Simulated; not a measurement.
# La3Mg3Pd3, PBEsol: a self-consistent calculation at fixed positions

Program: an electronic-structure code (development build), plane waves with its own PAW datasets. The cell is a known structure type with other elements put in, at an estimated volume. It was generated, and needn't be a real material.

## Input

Lengths are in Å, energies in eV and positions fractional. Keys for the starting density, mixing and convergence are left out.

```yaml
crystal:
  lattice:
    - [7.681793, 0.0, 0.0]
    - [-3.840897, 6.652628, 0.0]
    - [0.0, 0.0, 4.191511]
  atoms:
    - { symbol: La, position: [0.58449, 0.0, 0.0] }
    - { symbol: La, position: [0.41551, 0.41551, 0.0] }
    - { symbol: La, position: [0.0, 0.58449, 0.0] }
    - { symbol: Mg, position: [0.239, 0.0, 0.5] }
    - { symbol: Mg, position: [0.761, 0.761, 0.5] }
    - { symbol: Mg, position: [0.0, 0.239, 0.5] }
    - { symbol: Pd, position: [0.3333, 0.6667, 0.5] }
    - { symbol: Pd, position: [0.6667, 0.3333, 0.5] }
    - { symbol: Pd, position: [0.0, 0.0, 0.0] }
kpoints:
  mp_grid: { grid: [3, 3, 4], shift: [0.0, 0.0, 0.5] }
magnetization:
  spin_polarized: false
scf:
  occupations: { method: gaussian, width: 0.2045 }
  lower_state_search: "off"
hamiltonian:
  pseudopotentials: { kind: paw }
  xc: pbesol
basis:
  ecutwfc: 420
```

## Result

- Free energy: -44945.5167 eV per cell, -4993.9463 eV per atom (its zero depends on the PAW datasets)
- Energy extrapolated to zero smearing: -44945.4329 eV per cell
- Valence electrons: 117
- k-points at the start of the run: 8
- Spin: not polarised

Electrons near each atom are the smooth valence density's integral over a sphere (radii in Å: La 1.40, Mg 1.40, Pd 1.40). The spheres may overlap, only waves up to 11 Å⁻¹ are summed, and the values aren't ionic charges.

| Atom | Electrons |
|---|---|
| La 1 | 8.21 |
| La 2 | 8.21 |
| La 3 | 8.21 |
| Mg 4 | 9.02 |
| Mg 5 | 9.02 |
| Mg 6 | 9.02 |
| Pd 7 | 17.28 |
| Pd 8 | 17.28 |
| Pd 9 | 17.30 |

Long-wave Fourier components of the smooth valence density, as its integral over the cell times exp(-iG·r), in electrons:

| h k l | d, Å | Re | Im |
|---|---|---|---|
| 1 -1 0 | 6.653 | 4.08 | 0.00 |
| 0 1 0 | 6.653 | 4.10 | 0.00 |
| 1 0 0 | 6.653 | 4.10 | 0.00 |
| 0 0 1 | 4.191 | -19.9 | 0.00 |
| 1 -2 0 | 3.841 | 27.4 | -3.93 |
| 2 -1 0 | 3.841 | 27.4 | 3.93 |
| 1 1 0 | 3.841 | 27.4 | -3.93 |
| 1 -1 1 | 3.546 | 13.9 | 0.00 |
| 1 -1 -1 | 3.546 | 13.9 | 0.00 |
| 0 1 1 | 3.546 | 13.9 | 0.00 |
| 0 1 -1 | 3.546 | 13.9 | 0.00 |
| 1 0 1 | 3.546 | 13.9 | 0.00 |
| 1 0 -1 | 3.546 | 13.9 | 0.00 |
| 2 -2 0 | 3.326 | 2.02 | 0.00 |

This state isn't known to be the ground state.
